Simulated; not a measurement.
# SrIrGa6, a composed functional: a self-consistent calculation at fixed positions

Program: an electronic-structure code (development build), plane waves with its own PAW datasets. The cell is a known structure type with other elements put in, at an estimated volume. It was generated, and needn't be a real material.

## Input

Lengths are in Å, energies in eV and positions fractional. Keys for the starting density, mixing and convergence are left out.

```yaml
crystal:
  lattice:
    - [4.054256, 2.340728, 2.543132]
    - [-4.054256, 2.340728, 2.543132]
    - [0.0, -4.681457, 2.543132]
  atoms:
    - { symbol: Sr, position: [0.5, 0.5, 0.5] }
    - { symbol: Ir, position: [0.0, 0.0, 0.0] }
    - { symbol: Ga, position: [0.276, 0.916, 0.276] }
    - { symbol: Ga, position: [0.276, 0.276, 0.916] }
    - { symbol: Ga, position: [0.916, 0.276, 0.276] }
    - { symbol: Ga, position: [0.724, 0.084, 0.724] }
    - { symbol: Ga, position: [0.084, 0.724, 0.724] }
    - { symbol: Ga, position: [0.724, 0.724, 0.084] }
kpoints:
  mp_grid: { grid: [4, 4, 4], shift: [0.5, 0.5, 0.5] }
magnetization:
  spin_polarized: false
scf:
  occupations: { method: fermi_dirac }
  lower_state_search: "off"
hamiltonian:
  pseudopotentials: { kind: paw }
  xc: { exchange: r2scan, correlation: pbesol }
basis:
  ecutwfc: 500
```

## Result

- Free energy: -38288.6502 eV per cell, -4786.0813 eV per atom (its zero depends on the PAW datasets)
- Energy extrapolated to zero smearing: -38288.5887 eV per cell
- Valence electrons: 105
- k-points at the start of the run: 10
- Spin: not polarised

Electrons near each atom are the smooth valence density's integral over a sphere (radii in Å: Sr 1.40, Ir 1.40, Ga 1.40). The spheres may overlap, only waves up to 11 Å⁻¹ are summed, and the values aren't ionic charges.

| Atom | Electrons |
|---|---|
| Sr 1 | 8.32 |
| Ir 2 | 18.10 |
| Ga 3 | 12.60 |
| Ga 4 | 12.60 |
| Ga 5 | 12.60 |
| Ga 6 | 12.60 |
| Ga 7 | 12.60 |
| Ga 8 | 12.60 |

Long-wave Fourier components of the smooth valence density, as its integral over the cell times exp(-iG·r), in electrons:

| h k l | d, Å | Re | Im |
|---|---|---|---|
| 0 1 0 | 5.167 | 18.8 | 0.00 |
| 1 0 0 | 5.167 | 18.8 | 0.00 |
| 0 0 1 | 5.167 | 18.8 | 0.00 |
| 0 1 -1 | 4.054 | 13.1 | 0.00 |
| 1 0 -1 | 4.054 | 13.1 | 0.00 |
| 1 -1 0 | 4.054 | 13.1 | 0.00 |
| 0 1 1 | 3.352 | 12.1 | 0.00 |
| 1 0 1 | 3.352 | 12.1 | 0.00 |
| 1 1 0 | 3.352 | 12.1 | 0.00 |
| 1 1 -1 | 3.189 | 26.1 | 0.00 |
| 1 -1 1 | 3.189 | 26.1 | 0.00 |
| 1 -1 -1 | 3.189 | 26.1 | 0.00 |
| 0 2 0 | 2.583 | -10.9 | 0.00 |
| 2 0 0 | 2.583 | -10.9 | 0.00 |

This state isn't known to be the ground state.
